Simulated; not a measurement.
# Sr4F8, PBE: a self-consistent calculation at fixed positions

Program: an electronic-structure code (development build), plane waves with its own PAW datasets. The cell is strained, with displaced atoms. It was generated, and needn't be a real material.

## Input

Lengths are in Å, energies in eV and positions fractional. Keys for the starting density, mixing and convergence are left out.

```yaml
crystal:
  lattice:
    - [-3.050631, 5.782449, 3.076529]
    - [2.925283, -2.845795, 5.936851]
    - [2.977816, 2.86352, -0.017405]
  atoms:
    - { symbol: Sr, position: [0.956116, 0.022109, 0.946769] }
    - { symbol: Sr, position: [0.994033, 0.463679, 0.456875] }
    - { symbol: Sr, position: [0.552762, 0.741117, 0.667384] }
    - { symbol: Sr, position: [0.447208, 0.259992, 0.259615] }
    - { symbol: F, position: [0.130333, 0.186276, 0.508033] }
    - { symbol: F, position: [0.136263, 0.716628, 0.954067] }
    - { symbol: F, position: [0.618857, 0.88013, 0.231354] }
    - { symbol: F, position: [0.607556, 0.477939, 0.607608] }
    - { symbol: F, position: [0.431254, 0.533683, 0.273523] }
    - { symbol: F, position: [0.393061, 0.078834, 0.813653] }
    - { symbol: F, position: [0.860447, 0.347805, 0.032722] }
    - { symbol: F, position: [0.841244, 0.783831, 0.546736] }
kpoints:
  mp_grid: { grid: [3, 3, 5], shift: [0.5, 0.5, 0.5] }
magnetization:
  spin_polarized: false
scf:
  occupations: { method: methfessel_paxton, width: 0.1223 }
  lower_state_search: "off"
hamiltonian:
  pseudopotentials: { kind: paw }
  xc: pbe
basis:
  ecutwfc: 420
```

## Result

- Free energy: -20662.3947 eV per cell, -1721.8662 eV per atom (its zero depends on the PAW datasets)
- Energy extrapolated to zero smearing: -20662.3947 eV per cell
- Valence electrons: 96
- k-points at the start of the run: 23
- Spin: not polarised

Electrons near each atom are the smooth valence density's integral over a sphere (radii in Å: Sr 1.40, F 0.96). The spheres may overlap, only waves up to 11 Å⁻¹ are summed, and the values aren't ionic charges.

| Atom | Electrons |
|---|---|
| Sr 1 | 8.07 |
| Sr 2 | 8.04 |
| Sr 3 | 8.79 |
| Sr 4 | 8.36 |
| F 5 | 6.78 |
| F 6 | 6.66 |
| F 7 | 6.79 |
| F 8 | 6.80 |
| F 9 | 6.79 |
| F 10 | 6.70 |
| F 11 | 6.73 |
| F 12 | 6.78 |

Long-wave Fourier components of the smooth valence density, as the integral over the cell of the density times exp(-iG·r), in electrons:

| h k l | d, Å | Re | Im |
|---|---|---|---|
| 0 1 0 | 7.127 | -4.61 | 0.68 |
| 1 0 0 | 6.925 | -4.42 | 5.10 |
| 1 -1 0 | 5.371 | 11.9 | 1.16 |
| 1 1 0 | 4.641 | -6.12 | -6.36 |
| 0 0 1 | 3.996 | -6.19 | -0.42 |
| 1 0 1 | 3.917 | 5.04 | 1.60 |
| 0 1 1 | 3.565 | 4.39 | 5.43 |
| 0 2 0 | 3.564 | -3.10 | 2.58 |
| 1 -1 1 | 3.479 | -9.24 | -1.53 |
| 2 0 0 | 3.462 | 21.1 | 1.31 |
| 0 1 -1 | 3.412 | 16.1 | -7.85 |
| 1 1 1 | 3.388 | 24.1 | 6.98 |
| 1 -2 0 | 3.374 | 16.8 | 0.39 |
| 2 -1 0 | 3.309 | -16.2 | 4.62 |

This state isn't known to be the ground state.
